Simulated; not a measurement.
# Pt8TiHg4Sr2, a composed functional: a self-consistent calculation at fixed positions

Program: an electronic-structure code (development build), plane waves with its own PAW datasets. The cell is a stack of two films. It was generated, and needn't be a real material.

## Input

Lengths are in Å, energies in eV and positions fractional. Keys for the starting density, mixing and convergence are left out.

```yaml
crystal:
  lattice:
    - [4.465507, -0.020595, -0.056518]
    - [2.205699, 6.041832, 0.047894]
    - [-0.159647, 0.163752, 12.485037]
  atoms:
    - { symbol: Pt, position: [0.139194, 0.652738, 0.192253] }
    - { symbol: Pt, position: [0.0507, 0.903452, 0.334739] }
    - { symbol: Pt, position: [0.686249, 0.512861, 0.051936] }
    - { symbol: Pt, position: [0.287298, 0.225313, 0.339149] }
    - { symbol: Ti, position: [0.672256, 0.573434, 0.342687] }
    - { symbol: Pt, position: [0.959582, 0.866275, 0.056744] }
    - { symbol: Pt, position: [0.291999, 0.208696, 0.045247] }
    - { symbol: Pt, position: [0.856525, 0.196177, 0.230986] }
    - { symbol: Pt, position: [0.48259, 0.928509, 0.229356] }
    - { symbol: Hg, position: [0.869054, 0.79394, 0.531325] }
    - { symbol: Hg, position: [0.665677, 0.193835, 0.781249] }
    - { symbol: Hg, position: [0.222359, 0.978135, 0.845856] }
    - { symbol: Hg, position: [0.377838, 0.64251, 0.669408] }
    - { symbol: Sr, position: [0.866234, 0.571552, 0.857618] }
    - { symbol: Sr, position: [0.11565, 0.21766, 0.550282] }
kpoints:
  mp_grid: { grid: [4, 3, 2], shift: [0.0, 0.0, 0.5] }
magnetization:
  spin_polarized: false
scf:
  occupations: { method: fermi_dirac }
  lower_state_search: "off"
hamiltonian:
  pseudopotentials: { kind: paw }
  xc: { exchange: r2scan, correlation: pbe }
basis:
  ecutwfc: 500
```

## Result

- Free energy: -165190.6399 eV per cell, -11012.7093 eV per atom (its zero depends on the PAW datasets)
- Energy extrapolated to zero smearing: -165190.4561 eV per cell
- Valence electrons: 256
- k-points at the start of the run: 12
- Spin: not polarised

Electrons near each atom are the smooth valence density's integral over a sphere (radii in Å: Pt 1.40, Ti 1.40, Hg 1.40, Sr 1.40). The spheres may overlap, only waves up to 11 Å⁻¹ are summed, and the values aren't ionic charges.

| Atom | Electrons |
|---|---|
| Pt 1 | 17.53 |
| Pt 2 | 17.72 |
| Pt 3 | 16.85 |
| Pt 4 | 17.37 |
| Ti 5 | 10.63 |
| Pt 6 | 17.25 |
| Pt 7 | 16.73 |
| Pt 8 | 17.48 |
| Pt 9 | 17.44 |
| Hg 10 | 18.64 |
| Hg 11 | 18.70 |
| Hg 12 | 18.70 |
| Hg 13 | 18.63 |
| Sr 14 | 8.17 |
| Sr 15 | 8.05 |

Long-wave Fourier components of the smooth valence density, as its integral over the cell times exp(-iG·r), in electrons:

| h k l | d, Å | Re | Im |
|---|---|---|---|
| 0 0 1 | 12.479 | 19.0 | -41.0 |
| 0 0 2 | 6.239 | -34.2 | -4.57 |
| 0 1 0 | 6.050 | 27.1 | 13.0 |
| 0 1 1 | 5.500 | 2.26 | -22.2 |
| 0 1 -1 | 5.391 | -0.09 | -4.12 |
| 0 1 2 | 4.400 | 7.44 | 33.9 |
| 0 1 -2 | 4.289 | -35.4 | -11.9 |
| 1 0 0 | 4.200 | 16.9 | -9.05 |
| 1 1 0 | 4.177 | 14.2 | -2.71 |
| 0 0 3 | 4.160 | 7.25 | 0.94 |
| 1 0 -1 | 4.021 | 0.18 | 18.0 |
| 1 1 -1 | 3.979 | 2.20 | -24.9 |
| 1 1 1 | 3.943 | 3.56 | 5.76 |
| 1 0 1 | 3.942 | -6.22 | -18.2 |

This state isn't known to be the ground state.
